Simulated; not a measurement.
# Zn2O2CaCr2, PBE +U with spin-orbit coupling: a self-consistent calculation at fixed positions

Program: an electronic-structure code (development build), plane waves with its own PAW datasets. The cell is a known structure type with other elements put in, then strained and with its atoms displaced. It was generated, and needn't be a real material.

## Input

Lengths are in Å, energies in eV and positions fractional. Keys for the starting density, mixing and convergence are left out.

```yaml
crystal:
  lattice:
    - [2.553642, 4.42578, 0.10575]
    - [-2.458052, 4.370591, 0.304728]
    - [-0.294626, 0.35091, 7.646222]
  atoms:
    - { symbol: Zn, position: [0.663934, 0.645679, 0.693843] }
    - { symbol: Zn, position: [0.324479, 0.335347, 0.304958] }
    - { symbol: O, position: [0.680872, 0.646058, 0.445206] }
    - { symbol: O, position: [0.348879, 0.358156, 0.534316] }
    - { symbol: Ca, position: [0.97109, 0.964097, 0.013494] }
    - { symbol: Cr, position: [0.709669, 0.575413, 0.236362], spin: 3, spin_axis: [0.08127, 0.34477, 0.93516] }
    - { symbol: Cr, position: [0.308169, 0.341344, 0.783793], spin: 3, spin_axis: [0.35916, 0.92259, -0.14084] }
kpoints:
  mp_grid: { grid: [4, 4, 3], shift: [0.0, 0.5, 0.5] }
magnetization:
  noncollinear: true
  spin_orbit: true
scf:
  occupations: { method: fermi_dirac, width: 0.0684 }
hamiltonian:
  pseudopotentials: { kind: paw_fr }
  xc: pbe
  hubbard:
    projectors: all-electron-ortho-atomic
    sites: [{ species: Cr, l: d, u_eff: 6.01 }]
basis:
  ecutwfc: 420
```

## Result

- Free energy: -16336.4664 eV per cell, -2333.7809 eV per atom (its zero depends on the PAW datasets)
- Energy extrapolated to zero smearing: -16336.4448 eV per cell
- Valence electrons: 74
- k-points at the start of the run: 48
- Spin: spinor wavefunctions
- Total spin moment of the cell: about (-0.5, -0.4, 2.3) μB

Electrons near each atom are the smooth valence density's integral over a sphere (radii in Å: Zn 1.40, O 0.95, Ca 1.40, Cr 1.40). The spheres may overlap, only waves up to 11 Å⁻¹ are summed, and the values aren't ionic charges. The spin moments are the program's own, under a smooth weight round each atom that overlaps its neighbours', so an atom can show some of a neighbour's spin and they needn't add up to the total.

| Atom | Electrons | Spin moment (x, y, z), μB |
|---|---|---|
| Zn 1 | 11.15 | -0.05, 0.01, 0.00 |
| Zn 2 | 11.46 | 0.05, -0.01, 0.00 |
| O 3 | 5.72 | 0.13, -0.03, 0.03 |
| O 4 | 5.62 | 0.04, -0.01, 0.01 |
| Ca 5 | 8.30 | 0.00, -0.01, 0.03 |
| Cr 6 | 13.78 | 3.32, -0.63, 0.69 |
| Cr 7 | 13.12 | -3.57, 0.27, 1.11 |

Eigenvalues of the Hubbard occupation matrices (spin and orbital together):

- Cr 6 3d: 0.01 0.01 0.07 0.08 0.14 0.68 0.93 0.94 0.99 0.99
- Cr 7 3d: 0.01 0.01 0.03 0.04 0.07 0.86 0.97 0.97 0.98 0.99

Long-wave Fourier components of the smooth valence density, as its integral over the cell times exp(-iG·r), in electrons:

| h k l | d, Å | Re | Im |
|---|---|---|---|
| 0 0 1 | 7.603 | -6.28 | -1.72 |
| 1 0 0 | 4.394 | -14.8 | 1.76 |
| 1 1 0 | 4.383 | -15.5 | 0.56 |
| 0 1 0 | 4.292 | -26.9 | -3.37 |
| 1 1 1 | 3.961 | 5.49 | 0.95 |
| 0 1 1 | 3.935 | 15.4 | 2.99 |
| 1 0 -1 | 3.843 | 6.24 | 1.83 |
| 0 0 2 | 3.802 | -19.4 | 2.48 |
| 1 0 1 | 3.767 | 20.3 | -2.37 |
| 1 1 -1 | 3.652 | 15.8 | 5.46 |
| 0 1 -1 | 3.567 | 12.1 | -2.51 |
| 0 1 2 | 3.023 | 30.1 | 2.68 |
| 1 1 2 | 3.015 | 5.97 | 1.17 |
| 1 0 -2 | 2.909 | 2.65 | 1.76 |

This state isn't known to be the ground state.
